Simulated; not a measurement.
# NbF3Pd3Ru, a composed functional: a self-consistent calculation at fixed positions

Program: an electronic-structure code (development build), plane waves with its own PAW datasets. The cell is a stack of two films. It was generated, and needn't be a real material.

## Input

Lengths are in Å, energies in eV and positions fractional. Keys for the starting density, mixing and convergence are left out.

```yaml
crystal:
  lattice:
    - [3.947858, 0.005218, 0.003531]
    - [-0.005218, -3.878702, 0.031793]
    - [0.007634, -0.068731, 8.740041]
  atoms:
    - { symbol: Nb, position: [0.527821, 0.972689, 0.35889] }
    - { symbol: F, position: [0.516383, 0.50519, 0.340553] }
    - { symbol: F, position: [0.060785, 0.044511, 0.354757] }
    - { symbol: F, position: [0.564674, 0.040763, 0.106438] }
    - { symbol: Pd, position: [0.103768, 0.593058, 0.825703] }
    - { symbol: Pd, position: [0.620891, 0.125761, 0.834264] }
    - { symbol: Pd, position: [0.080159, 0.079076, 0.586576] }
    - { symbol: Ru, position: [0.518701, 0.647004, 0.616965] }
kpoints:
  mp_grid: { grid: [5, 5, 2], shift: [0.5, 0.5, 0.0] }
magnetization:
  spin_polarized: false
scf:
  occupations: { method: fermi_dirac, width: 0.0828 }
  lower_state_search: "off"
hamiltonian:
  pseudopotentials: { kind: paw }
  xc: { exchange: r2scan, correlation: pbe }
basis:
  ecutwfc: 500
```

## Result

- Free energy: -33835.2366 eV per cell, -4229.4046 eV per atom (its zero depends on the PAW datasets)
- Energy extrapolated to zero smearing: -33835.1522 eV per cell
- Valence electrons: 104
- k-points at the start of the run: 26
- Spin: not polarised

Electrons near each atom are the smooth valence density's integral over a sphere (radii in Å: Nb 1.40, F 0.96, Pd 1.40, Ru 1.40). The spheres may overlap, only waves up to 11 Å⁻¹ are summed, and the values aren't ionic charges.

| Atom | Electrons |
|---|---|
| Nb 1 | 11.98 |
| F 2 | 6.91 |
| F 3 | 6.92 |
| F 4 | 6.69 |
| Pd 5 | 17.26 |
| Pd 6 | 17.18 |
| Pd 7 | 17.54 |
| Ru 8 | 15.18 |

Long-wave Fourier components of the smooth valence density, as its integral over the cell times exp(-iG·r), in electrons:

| h k l | d, Å | Re | Im |
|---|---|---|---|
| 0 0 1 | 8.739 | -19.1 | 24.3 |
| 0 0 2 | 4.370 | -12.0 | 13.3 |
| 1 0 0 | 3.948 | -13.1 | -1.94 |
| 0 1 0 | 3.878 | 17.3 | -0.96 |
| 1 0 1 | 3.600 | 1.83 | 17.1 |
| 1 0 -1 | 3.595 | -4.19 | -2.36 |
| 0 1 1 | 3.566 | -8.07 | -13.1 |
| 0 1 -1 | 3.524 | -3.82 | 5.40 |
| 1 0 2 | 2.932 | 0.92 | -2.57 |
| 1 0 -2 | 2.927 | 6.04 | -0.91 |
| 0 1 2 | 2.924 | 10.1 | -4.27 |
| 0 0 3 | 2.913 | -3.15 | 6.46 |
| 0 1 -2 | 2.878 | 3.25 | 1.32 |
| 1 -1 0 | 2.770 | -5.33 | 8.82 |

This state isn't known to be the ground state.
